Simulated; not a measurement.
# KNdS2, r2SCAN: a self-consistent calculation at fixed positions

Program: an electronic-structure code (development build), plane waves with its own PAW datasets. The cell is strained, with displaced atoms. It was generated, and needn't be a real material.

## Input

Lengths are in Å, energies in eV and positions fractional. Keys for the starting density, mixing and convergence are left out.

```yaml
crystal:
  lattice:
    - [4.106836, -0.000487, -0.029251]
    - [-2.05384, 3.543906, -0.007095]
    - [-2.104856, 1.137481, 7.265424]
  atoms:
    - { symbol: K, position: [0.001219, 0.010095, 0.977554] }
    - { symbol: Nd, position: [0.436951, 0.541413, 0.438133] }
    - { symbol: S, position: [0.195175, 0.806162, 0.704592] }
    - { symbol: S, position: [0.788332, 0.286715, 0.288637] }
kpoints:
  mp_grid: { grid: [5, 5, 3], shift: [0.0, 0.0, 0.5] }
magnetization:
  spin_polarized: false
scf:
  occupations: { method: fermi_dirac }
  lower_state_search: standard
hamiltonian:
  pseudopotentials: { kind: paw }
  xc: r2scan
basis:
  ecutwfc: 500
```

## Result

- Free energy: -10703.7246 eV per cell, -2675.9312 eV per atom (its zero depends on the PAW datasets)
- Energy extrapolated to zero smearing: -10703.5511 eV per cell
- Valence electrons: 35
- k-points at the start of the run: 38
- Spin: not polarised

Electrons near each atom are the smooth valence density's integral over a sphere (radii in Å: K 1.40, Nd 1.40, S 1.32). The spheres may overlap, only waves up to 11 Å⁻¹ are summed, and the values aren't ionic charges.

| Atom | Electrons |
|---|---|
| K 1 | 7.87 |
| Nd 2 | 11.61 |
| S 3 | 5.28 |
| S 4 | 5.61 |

Long-wave Fourier components of the smooth valence density, as its integral over the cell times exp(-iG·r), in electrons:

| h k l | d, Å | Re | Im |
|---|---|---|---|
| 0 0 1 | 7.257 | -6.04 | -3.32 |
| 0 0 2 | 3.628 | 5.17 | 7.03 |
| 1 -1 -1 | 3.511 | -2.34 | -2.76 |
| 0 1 0 | 3.504 | -1.36 | 1.48 |
| 1 0 0 | 3.496 | 0.64 | -2.92 |
| 1 0 -1 | 3.396 | 6.51 | -0.93 |
| 1 -1 0 | 3.372 | 5.75 | 2.83 |
| 0 1 1 | 3.357 | 6.84 | 3.08 |
| 0 1 -1 | 2.986 | 15.0 | -6.52 |
| 1 -1 -2 | 2.984 | 16.4 | -0.33 |
| 1 0 1 | 2.950 | 13.8 | 5.45 |
| 1 0 -2 | 2.778 | 0.10 | 0.86 |
| 1 -1 1 | 2.745 | 4.10 | -3.19 |
| 0 1 2 | 2.732 | 1.47 | -2.38 |

This state isn't known to be the ground state.
